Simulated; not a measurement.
# S10Er5, PBE: a self-consistent calculation at fixed positions

Program: an electronic-structure code (development build), plane waves with its own PAW datasets. The cell is a slab in vacuum. It was generated, and needn't be a real material.

## Input

Lengths are in Å, energies in eV and positions fractional. Keys for the starting density, mixing and convergence are left out.

```yaml
crystal:
  lattice:
    - [3.564535, 0.0, 0.0]
    - [1.774877, 6.436078, 0.0]
    - [0.0, 0.0, 27.482289]
  atoms:
    - { symbol: S, position: [0.306178, 0.69719, 0.078147] }
    - { symbol: S, position: [0.984544, 0.594855, 0.19325] }
    - { symbol: S, position: [0.492428, 0.513211, 0.299282] }
    - { symbol: S, position: [0.042742, 0.449853, 0.407762] }
    - { symbol: S, position: [0.464955, 0.399324, 0.528517] }
    - { symbol: S, position: [0.100866, 0.239106, 0.02902] }
    - { symbol: S, position: [0.688466, 0.170013, 0.134356] }
    - { symbol: S, position: [0.227031, 0.069504, 0.246605] }
    - { symbol: S, position: [0.67378, 0.9798, 0.358056] }
    - { symbol: S, position: [0.265653, 0.921817, 0.468171] }
    - { symbol: Er, position: [0.774935, 0.979805, 0.059987] }
    - { symbol: Er, position: [0.308679, 0.897692, 0.1636] }
    - { symbol: Er, position: [0.887345, 0.792502, 0.282076] }
    - { symbol: Er, position: [0.396026, 0.703861, 0.390051] }
    - { symbol: Er, position: [0.902242, 0.675237, 0.496026] }
kpoints:
  mp_grid: { grid: [5, 3, 1], shift: [0.0, 0.5, 0.0] }
magnetization:
  spin_polarized: false
scf:
  occupations: { method: fermi_dirac }
  lower_state_search: "off"
hamiltonian:
  pseudopotentials: { kind: paw }
  xc: pbe
basis:
  ecutwfc: 420
```

## Result

- Free energy: -69463.4170 eV per cell, -4630.8945 eV per atom (its zero depends on the PAW datasets)
- Energy extrapolated to zero smearing: -69462.2440 eV per cell
- Valence electrons: 170
- k-points at the start of the run: 8
- Spin: not polarised

Electrons near each atom are the smooth valence density's integral over a sphere (radii in Å: S 1.32, Er 1.40). The spheres may overlap, only waves up to 11 Å⁻¹ are summed, and the values aren't ionic charges.

| Atom | Electrons |
|---|---|
| S 1 | 5.32 |
| S 2 | 5.13 |
| S 3 | 5.24 |
| S 4 | 5.33 |
| S 5 | 5.12 |
| S 6 | 5.15 |
| S 7 | 5.37 |
| S 8 | 5.25 |
| S 9 | 5.32 |
| S 10 | 5.40 |
| Er 11 | 20.37 |
| Er 12 | 20.14 |
| Er 13 | 20.23 |
| Er 14 | 20.33 |
| Er 15 | 20.16 |

Long-wave Fourier components of the smooth valence density, as its integral over the cell times exp(-iG·r), in electrons:

| h k l | d, Å | Re | Im |
|---|---|---|---|
| 0 0 1 | 27.482 | -16.4 | -96.1 |
| 0 0 2 | 13.741 | 16.2 | -5.20 |
| 0 0 3 | 9.161 | -14.3 | -31.0 |
| 0 0 4 | 6.871 | 8.72 | -12.8 |
| 0 1 0 | 6.436 | 22.8 | 64.1 |
| 0 1 1 | 6.266 | 80.7 | -50.2 |
| 0 1 -1 | 6.266 | -2.01 | -6.90 |
| 0 1 2 | 5.828 | -24.8 | -31.8 |
| 0 1 -2 | 5.828 | 7.67 | 25.0 |
| 0 0 5 | 5.497 | -17.2 | -10.8 |
| 0 1 3 | 5.266 | 9.12 | -19.8 |
| 0 1 -3 | 5.266 | -4.18 | 1.52 |
| 0 1 4 | 4.697 | -11.7 | -6.00 |
| 0 1 -4 | 4.697 | -3.25 | 12.8 |

This state isn't known to be the ground state.
